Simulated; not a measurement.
# Ba2Pb2O12, RPBE: a self-consistent calculation at fixed positions

Program: an electronic-structure code (development build), plane waves with its own PAW datasets. The cell is disordered. It was generated, and needn't be a real material.

## Input

Lengths are in Å, energies in eV and positions fractional. Keys for the starting density, mixing and convergence are left out.

```yaml
crystal:
  lattice:
    - [5.454736, 0.177223, 1.045794]
    - [0.058507, 6.622504, -0.65894]
    - [0.292147, 1.098191, 7.000729]
  atoms:
    - { symbol: Ba, position: [0.951735, 0.985201, 0.835638] }
    - { symbol: Ba, position: [0.3997, 0.546902, 0.948581] }
    - { symbol: Pb, position: [0.210563, 0.523557, 0.514355] }
    - { symbol: Pb, position: [0.632048, 0.210044, 0.255759] }
    - { symbol: O, position: [0.481148, 0.893579, 0.164159] }
    - { symbol: O, position: [0.926054, 0.425432, 0.869353] }
    - { symbol: O, position: [0.02087, 0.765382, 0.231344] }
    - { symbol: O, position: [0.860784, 0.606855, 0.076943] }
    - { symbol: O, position: [0.105424, 0.132837, 0.263043] }
    - { symbol: O, position: [0.990402, 0.415025, 0.27321] }
    - { symbol: O, position: [0.587828, 0.655944, 0.290071] }
    - { symbol: O, position: [0.460844, 0.937567, 0.497471] }
    - { symbol: O, position: [0.889007, 0.228776, 0.492958] }
    - { symbol: O, position: [0.51273, 0.278192, 0.604063] }
    - { symbol: O, position: [0.885901, 0.941761, 0.436805] }
    - { symbol: O, position: [0.757637, 0.484346, 0.58066] }
kpoints:
  mp_grid: { grid: [4, 3, 3], shift: [0.0, 0.5, 0.5] }
magnetization:
  spin_polarized: false
scf:
  occupations: { method: fermi_dirac, width: 0.1462 }
  lower_state_search: "off"
hamiltonian:
  pseudopotentials: { kind: paw }
  xc: rpbe
basis:
  ecutwfc: 420
```

## Result

- Free energy: -42558.7460 eV per cell, -2659.9216 eV per atom (its zero depends on the PAW datasets)
- Energy extrapolated to zero smearing: -42558.3580 eV per cell
- Valence electrons: 120
- k-points at the start of the run: 19
- Spin: not polarised

Electrons near each atom are the smooth valence density's integral over a sphere (radii in Å: Ba 1.40, Pb 1.40, O 0.95). The spheres may overlap, only waves up to 11 Å⁻¹ are summed, and the values aren't ionic charges.

| Atom | Electrons |
|---|---|
| Ba 1 | 7.30 |
| Ba 2 | 7.34 |
| Pb 3 | 11.83 |
| Pb 4 | 11.85 |
| O 5 | 5.33 |
| O 6 | 5.40 |
| O 7 | 5.28 |
| O 8 | 5.30 |
| O 9 | 5.29 |
| O 10 | 5.35 |
| O 11 | 5.27 |
| O 12 | 5.29 |
| O 13 | 5.33 |
| O 14 | 5.38 |
| O 15 | 5.25 |
| O 16 | 5.33 |

Long-wave Fourier components of the smooth valence density, as its integral over the cell times exp(-iG·r), in electrons:

| h k l | d, Å | Re | Im |
|---|---|---|---|
| 0 0 1 | 6.891 | -17.5 | -24.0 |
| 0 1 0 | 6.644 | -12.7 | -6.62 |
| 1 0 0 | 5.406 | 7.36 | 12.3 |
| 0 1 1 | 4.915 | 1.04 | 2.69 |
| 1 0 1 | 4.827 | 7.22 | 3.80 |
| 0 1 -1 | 4.661 | -2.85 | 17.2 |
| 1 1 0 | 4.212 | 3.76 | 2.57 |
| 1 -1 0 | 4.175 | -11.9 | 4.20 |
| 1 1 1 | 3.992 | -5.15 | -1.32 |
| 1 0 -1 | 3.845 | -2.50 | -0.09 |
| 1 -1 1 | 3.824 | 5.03 | 0.01 |
| 0 0 2 | 3.445 | 0.02 | 0.39 |
| 1 -1 -1 | 3.362 | 5.36 | -11.7 |
| 0 2 0 | 3.322 | 11.1 | -0.06 |

This state isn't known to be the ground state.
